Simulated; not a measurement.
# Se4Bi2, a composed functional: a self-consistent calculation at fixed positions

Program: an electronic-structure code (development build), plane waves with its own PAW datasets. The cell is a known structure type with other elements put in, at an estimated volume. It was generated, and needn't be a real material.

## Input

Lengths are in Å, energies in eV and positions fractional. Keys for the starting density, mixing and convergence are left out.

```yaml
crystal:
  lattice:
    - [4.171619, 0.0, 0.0]
    - [0.0, 4.171619, 0.0]
    - [0.0, 0.0, 8.511124]
  atoms:
    - { symbol: Se, position: [0.0, 0.0, 0.0] }
    - { symbol: Se, position: [0.5, 0.5, 0.0] }
    - { symbol: Se, position: [0.5, 0.0, 0.63] }
    - { symbol: Se, position: [0.0, 0.5, 0.37] }
    - { symbol: Bi, position: [0.5, 0.0, 0.27] }
    - { symbol: Bi, position: [0.0, 0.5, 0.73] }
kpoints:
  mp_grid: { grid: [4, 4, 2], shift: [0.5, 0.5, 0.5] }
magnetization:
  spin_polarized: false
scf:
  occupations: { method: fermi_dirac }
  lower_state_search: "off"
hamiltonian:
  pseudopotentials: { kind: paw }
  xc: { exchange: pbe, correlation: vwn5 }
basis:
  ecutwfc: 420
```

## Result

- Free energy: -47022.4382 eV per cell, -7837.0730 eV per atom (its zero depends on the PAW datasets)
- Energy extrapolated to zero smearing: -47022.4029 eV per cell
- Valence electrons: 94
- k-points at the start of the run: 3
- Spin: not polarised

Electrons near each atom are the smooth valence density's integral over a sphere (radii in Å: Se 1.40, Bi 1.40). The spheres may overlap, only waves up to 11 Å⁻¹ are summed, and the values aren't ionic charges.

| Atom | Electrons |
|---|---|
| Se 1 | 14.90 |
| Se 2 | 14.90 |
| Se 3 | 14.98 |
| Se 4 | 14.98 |
| Bi 5 | 12.62 |
| Bi 6 | 12.62 |

Long-wave Fourier components of the smooth valence density, as its integral over the cell times exp(-iG·r), in electrons:

| h k l | d, Å | Re | Im |
|---|---|---|---|
| 0 0 1 | 8.511 | 6.09 | 0.00 |
| 0 0 2 | 4.256 | 4.08 | 0.00 |
| 0 1 1 | 3.746 | 0.00 | -0.92 |
| 0 1 -1 | 3.746 | 0.00 | 0.92 |
| 1 0 1 | 3.746 | 0.00 | 0.92 |
| 1 0 -1 | 3.746 | 0.00 | -0.92 |
| 0 1 2 | 2.979 | 0.00 | -17.9 |
| 0 1 -2 | 2.979 | 0.00 | 17.9 |
| 1 0 2 | 2.979 | 0.00 | 17.9 |
| 1 0 -2 | 2.979 | 0.00 | -17.9 |
| 1 1 0 | 2.950 | -15.4 | 0.00 |
| 1 -1 0 | 2.950 | -15.4 | 0.00 |
| 0 0 3 | 2.837 | 42.4 | 0.00 |
| 1 1 1 | 2.787 | 36.8 | 0.00 |

This state isn't known to be the ground state.
